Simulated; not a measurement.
# Ba4O8Hg4, r2SCAN: a self-consistent calculation at fixed positions

Program: an electronic-structure code (development build), plane waves with its own PAW datasets. The cell is a known structure type with other elements put in, at an estimated volume. It was generated, and needn't be a real material.

## Input

Lengths are in Å, energies in eV and positions fractional. Keys for the starting density, mixing and convergence are left out.

```yaml
crystal:
  lattice:
    - [3.669587, 0.0, 0.0]
    - [0.0, 6.184157, 0.0]
    - [0.0, 0.0, 11.981302]
  atoms:
    - { symbol: Ba, position: [0.25, 0.1046, 0.1424] }
    - { symbol: Ba, position: [0.75, 0.3954, 0.6424] }
    - { symbol: Ba, position: [0.75, 0.8954, 0.8576] }
    - { symbol: Ba, position: [0.25, 0.6046, 0.3576] }
    - { symbol: O, position: [0.25, 0.236, 0.47] }
    - { symbol: O, position: [0.75, 0.264, 0.97] }
    - { symbol: O, position: [0.75, 0.764, 0.53] }
    - { symbol: O, position: [0.25, 0.736, 0.03] }
    - { symbol: O, position: [0.25, 0.651, 0.748] }
    - { symbol: O, position: [0.75, 0.849, 0.248] }
    - { symbol: O, position: [0.75, 0.349, 0.252] }
    - { symbol: O, position: [0.25, 0.151, 0.752] }
    - { symbol: Hg, position: [0.25, 0.9041, 0.6074] }
    - { symbol: Hg, position: [0.75, 0.5959, 0.1074] }
    - { symbol: Hg, position: [0.75, 0.0959, 0.3926] }
    - { symbol: Hg, position: [0.25, 0.4041, 0.8926] }
kpoints:
  mp_grid: { grid: [5, 3, 2], shift: [0.0, 0.5, 0.0] }
magnetization:
  spin_polarized: false
scf:
  occupations: { method: fermi_dirac }
  lower_state_search: "off"
hamiltonian:
  pseudopotentials: { kind: paw }
  xc: r2scan
basis:
  ecutwfc: 500
```

## Result

- Free energy: -83722.4315 eV per cell, -5232.6520 eV per atom (its zero depends on the PAW datasets)
- Energy extrapolated to zero smearing: -83722.4274 eV per cell
- Valence electrons: 168
- k-points at the start of the run: 12
- Spin: not polarised

Electrons near each atom are the smooth valence density's integral over a sphere (radii in Å: Ba 1.40, O 0.95, Hg 1.40). The spheres may overlap, only waves up to 11 Å⁻¹ are summed, and the values aren't ionic charges.

| Atom | Electrons |
|---|---|
| Ba 1 | 7.42 |
| Ba 2 | 7.42 |
| Ba 3 | 7.42 |
| Ba 4 | 7.42 |
| O 5 | 5.60 |
| O 6 | 5.60 |
| O 7 | 5.60 |
| O 8 | 5.60 |
| O 9 | 5.62 |
| O 10 | 5.62 |
| O 11 | 5.62 |
| O 12 | 5.62 |
| Hg 13 | 18.60 |
| Hg 14 | 18.60 |
| Hg 15 | 18.60 |
| Hg 16 | 18.60 |

Long-wave Fourier components of the smooth valence density, as the integral over the cell of the density times exp(-iG·r), in electrons:

| h k l | d, Å | Re | Im |
|---|---|---|---|
| 0 0 2 | 5.991 | 7.20 | 0.00 |
| 0 1 1 | 5.495 | -32.0 | 0.00 |
| 0 1 -1 | 5.495 | -32.0 | 0.00 |
| 0 1 2 | 4.303 | 29.2 | 0.00 |
| 0 1 -2 | 4.303 | -29.2 | 0.00 |
| 1 0 1 | 3.509 | 37.4 | 0.00 |
| 1 0 -1 | 3.509 | -37.4 | 0.00 |
| 0 1 3 | 3.355 | 5.81 | 0.00 |
| 0 1 -3 | 3.355 | 5.81 | 0.00 |
| 0 2 0 | 3.092 | -2.23 | 0.00 |
| 1 1 1 | 3.052 | -9.99 | 0.00 |
| 1 1 -1 | 3.052 | -9.99 | 0.00 |
| 1 -1 1 | 3.052 | 9.99 | 0.00 |
| 1 -1 -1 | 3.052 | 9.99 | 0.00 |

This state isn't known to be the ground state.
